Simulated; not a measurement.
# Na2F2Bi, a composed functional: a self-consistent calculation at fixed positions

Program: an electronic-structure code (development build), plane waves with its own PAW datasets. The cell is a known structure type with other elements put in, then strained and with its atoms displaced. It was generated, and needn't be a real material.

## Input

Lengths are in Å, energies in eV and positions fractional. Keys for the starting density, mixing and convergence are left out.

```yaml
crystal:
  lattice:
    - [0.001673, 3.510103, 0.030036]
    - [3.490195, 0.001673, 0.005269]
    - [1.735667, 1.697366, -6.88886]
  atoms:
    - { symbol: Na, position: [0.309295, 0.326178, 0.37002] }
    - { symbol: Na, position: [0.695645, 0.64854, 0.650999] }
    - { symbol: F, position: [0.098312, 0.142447, 0.708797] }
    - { symbol: F, position: [0.836407, 0.914183, 0.299873] }
    - { symbol: Bi, position: [0.025217, 0.062047, 0.98437] }
kpoints:
  mp_grid: { grid: [5, 5, 3], shift: [0.0, 0.5, 0.0] }
magnetization:
  spin_polarized: false
scf:
  occupations: { method: fermi_dirac }
  lower_state_search: "off"
hamiltonian:
  pseudopotentials: { kind: paw }
  xc: { exchange: { rpbe: 0.29, b88: 0.71 }, correlation: lyp }
basis:
  ecutwfc: 420
```

## Result

- Free energy: -17019.0552 eV per cell, -3403.8110 eV per atom (its zero depends on the PAW datasets)
- Energy extrapolated to zero smearing: -17019.0350 eV per cell
- Valence electrons: 47
- k-points at the start of the run: 38
- Spin: not polarised

Electrons near each atom are the smooth valence density's integral over a sphere (radii in Å: Na 1.40, F 0.96, Bi 1.40). The spheres may overlap, only waves up to 11 Å⁻¹ are summed, and the values aren't ionic charges.

| Atom | Electrons |
|---|---|
| Na 1 | 8.32 |
| Na 2 | 8.37 |
| F 3 | 6.84 |
| F 4 | 6.73 |
| Bi 5 | 13.12 |

Long-wave Fourier components of the smooth valence density, as its integral over the cell times exp(-iG·r), in electrons:

| h k l | d, Å | Re | Im |
|---|---|---|---|
| 0 0 1 | 6.906 | -1.17 | 2.03 |
| 0 0 2 | 3.453 | -3.36 | 2.72 |
| 1 0 0 | 3.416 | 11.6 | 0.33 |
| 1 0 1 | 3.388 | 7.68 | 1.04 |
| 0 1 0 | 3.386 | 9.41 | -5.45 |
| 0 1 1 | 3.381 | 8.69 | -3.63 |
| 1 0 -1 | 2.814 | 10.0 | -3.42 |
| 0 1 -1 | 2.785 | 10.1 | -0.14 |
| 0 1 2 | 2.777 | 8.94 | 0.36 |
| 1 0 2 | 2.768 | 9.66 | -3.19 |
| 1 1 1 | 2.476 | 27.0 | -2.70 |
| 1 -1 0 | 2.474 | 26.8 | 3.89 |
| 1 1 0 | 2.341 | -2.13 | -3.40 |
| 1 -1 -1 | 2.336 | -6.88 | -0.42 |

This state isn't known to be the ground state.
